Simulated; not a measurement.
# BaNbO3, a composed functional: a self-consistent calculation at fixed positions

Program: an electronic-structure code (development build), plane waves with its own PAW datasets. The cell matches entry 2002122 of the Crystallography Open Database, at 1.000 times its volume per atom.

## Input

Lengths are in Å, energies in eV and positions fractional. Keys for the starting density, mixing and convergence are left out.

```yaml
crystal:
  lattice:
    - [4.03861142, 0.0, 0.0]
    - [0.0, 4.03861142, 0.0]
    - [0.0, 0.0, 4.03861142]
  atoms:
    - { symbol: Ba, position: [0.5, 0.5, 0.5] }
    - { symbol: Nb, position: [0.0, 0.0, 0.0] }
    - { symbol: O, position: [0.0, 0.0, 0.5] }
    - { symbol: O, position: [0.5, 0.0, 0.0] }
    - { symbol: O, position: [0.0, 0.5, 0.0] }
kpoints:
  mp_grid: { grid: [5, 5, 5], shift: [0.5, 0.5, 0.5] }
magnetization:
  spin_polarized: false
scf:
  occupations: { method: fermi_dirac, width: 0.0854 }
  lower_state_search: "off"
hamiltonian:
  pseudopotentials: { kind: paw }
  xc:
    exchange: { pbe: { weight: 1.0, kappa: 1.132, mu: 0.1554 } }
    correlation: lda
basis:
  ecutwfc: 420
```

## Result

- Free energy: -12228.4492 eV per cell, -2445.6898 eV per atom (its zero depends on the PAW datasets)
- Energy extrapolated to zero smearing: -12228.4413 eV per cell
- Valence electrons: 41
- k-points at the start of the run: 10
- Spin: not polarised

Electrons near each atom are the smooth valence density's integral over a sphere (radii in Å: Ba 1.40, Nb 1.40, O 0.95). The spheres may overlap, only waves up to 11 Å⁻¹ are summed, and the values aren't ionic charges.

| Atom | Electrons |
|---|---|
| Ba 1 | 7.47 |
| Nb 2 | 12.05 |
| O 3 | 5.80 |
| O 4 | 5.80 |
| O 5 | 5.80 |

Long-wave Fourier components of the smooth valence density, as its integral over the cell times exp(-iG·r), in electrons:

| h k l | d, Å | Re | Im |
|---|---|---|---|
| 0 0 1 | 4.039 | 8.59 | 0.00 |
| 0 1 0 | 4.039 | 8.59 | 0.00 |
| 1 0 0 | 4.039 | 8.59 | 0.00 |
| 0 1 1 | 2.856 | 5.12 | 0.00 |
| 0 1 -1 | 2.856 | 5.12 | 0.00 |
| 1 0 1 | 2.856 | 5.12 | 0.00 |
| 1 0 -1 | 2.856 | 5.12 | 0.00 |
| 1 1 0 | 2.856 | 5.12 | 0.00 |
| 1 -1 0 | 2.856 | 5.12 | 0.00 |
| 1 1 1 | 2.332 | -8.07 | 0.00 |
| 1 1 -1 | 2.332 | -8.07 | 0.00 |
| 1 -1 1 | 2.332 | -8.07 | 0.00 |
| 1 -1 -1 | 2.332 | -8.07 | 0.00 |
| 0 0 2 | 2.019 | 14.1 | 0.00 |

This state isn't known to be the ground state.
